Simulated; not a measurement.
# Rb3O10C6, a composed functional: a self-consistent calculation at fixed positions

Program: an electronic-structure code (development build), plane waves with its own PAW datasets. The system is an isolated atom, molecule or cluster in a periodic box.

## Input

Lengths are in Å, energies in eV and positions fractional. Keys for the starting density, mixing and convergence are left out.

```yaml
crystal:
  lattice:
    - [15.077884, 0.0, 0.0]
    - [0.0, 15.077884, 0.0]
    - [0.0, 0.0, 15.077884]
  atoms:
    - { symbol: Rb, position: [0.470610661, 0.5, 0.741798378] }
    - { symbol: Rb, position: [0.5, 0.5, 0.5] }
    - { symbol: O, position: [0.35638339, 0.406237768, 0.601023362] }
    - { symbol: O, position: [0.35638339, 0.593762232, 0.601023362] }
    - { symbol: O, position: [0.620746356, 0.586891024, 0.659200052] }
    - { symbol: O, position: [0.620746356, 0.413108976, 0.659200052] }
    - { symbol: C, position: [0.685996614, 0.547557416, 0.632118634] }
    - { symbol: C, position: [0.685996614, 0.452442584, 0.632118634] }
    - { symbol: Rb, position: [0.529389339, 0.5, 0.258201622] }
    - { symbol: O, position: [0.385772729, 0.406237768, 0.359224984] }
    - { symbol: O, position: [0.385772729, 0.593762232, 0.359224984] }
    - { symbol: O, position: [0.650135696, 0.586891024, 0.417401674] }
    - { symbol: O, position: [0.650135696, 0.413108976, 0.417401674] }
    - { symbol: C, position: [0.715385953, 0.547557416, 0.390320256] }
    - { symbol: C, position: [0.715385953, 0.452442584, 0.390320256] }
    - { symbol: O, position: [0.497508982, 0.316371025, 0.542846673] }
    - { symbol: C, position: [0.432258725, 0.277037417, 0.569928091] }
    - { symbol: O, position: [0.497508982, 0.683628975, 0.542846673] }
    - { symbol: C, position: [0.432258725, 0.722962583, 0.569928091] }
kpoints:
  mp_grid: { grid: [1, 1, 1], shift: [0.0, 0.0, 0.0] }
magnetization:
  spin_polarized: false
scf:
  occupations: { method: gaussian, width: 0.0152 }
  lower_state_search: "off"
hamiltonian:
  pseudopotentials: { kind: paw }
  xc: { exchange: b88, correlation: vwn5 }
total_charge: 1
basis:
  ecutwfc: 420
```

## Result

- Free energy: -17240.2958 eV per cell, -907.3840 eV per atom (its zero depends on the PAW datasets)
- Energy extrapolated to zero smearing: -17240.2834 eV per cell
- Valence electrons: 110
- k-points at the start of the run: 1
- Spin: not polarised

Electrons near each atom are the smooth valence density's integral over a sphere (radii in Å: Rb 1.40, O 0.95, C 1.06). The spheres may overlap, only waves up to 11 Å⁻¹ are summed, and the values aren't ionic charges.

| Atom | Electrons |
|---|---|
| Rb 1 | 7.44 |
| Rb 2 | 7.48 |
| O 3 | 5.19 |
| O 4 | 5.19 |
| O 5 | 5.87 |
| O 6 | 5.87 |
| C 7 | 4.81 |
| C 8 | 4.81 |
| Rb 9 | 7.43 |
| O 10 | 5.16 |
| O 11 | 5.16 |
| O 12 | 5.87 |
| O 13 | 5.87 |
| C 14 | 4.81 |
| C 15 | 4.81 |
| O 16 | 5.87 |
| C 17 | 4.23 |
| O 18 | 5.87 |
| C 19 | 4.23 |

Long-wave Fourier components of the smooth valence density, as its integral over the cell times exp(-iG·r), in electrons:

| h k l | d, Å | Re | Im |
|---|---|---|---|
| 0 0 1 | 15.078 | -73.2 | 9.11 |
| 0 1 0 | 15.078 | -86.0 | 0.00 |
| 1 0 0 | 15.078 | -80.1 | 11.2 |
| 0 1 1 | 10.662 | 53.7 | -4.16 |
| 0 1 -1 | 10.662 | 53.7 | 4.16 |
| 1 0 1 | 10.662 | 53.2 | -15.6 |
| 1 0 -1 | 10.662 | 50.8 | 1.09 |
| 1 1 0 | 10.662 | 60.7 | -13.4 |
| 1 -1 0 | 10.662 | 60.7 | -13.4 |
| 1 1 1 | 8.705 | -36.2 | 13.1 |
| 1 1 -1 | 8.705 | -35.3 | 5.42 |
| 1 -1 1 | 8.705 | -36.2 | 13.1 |
| 1 -1 -1 | 8.705 | -35.3 | 5.42 |
| 0 0 2 | 7.539 | 10.0 | -11.7 |

This state isn't known to be the ground state.
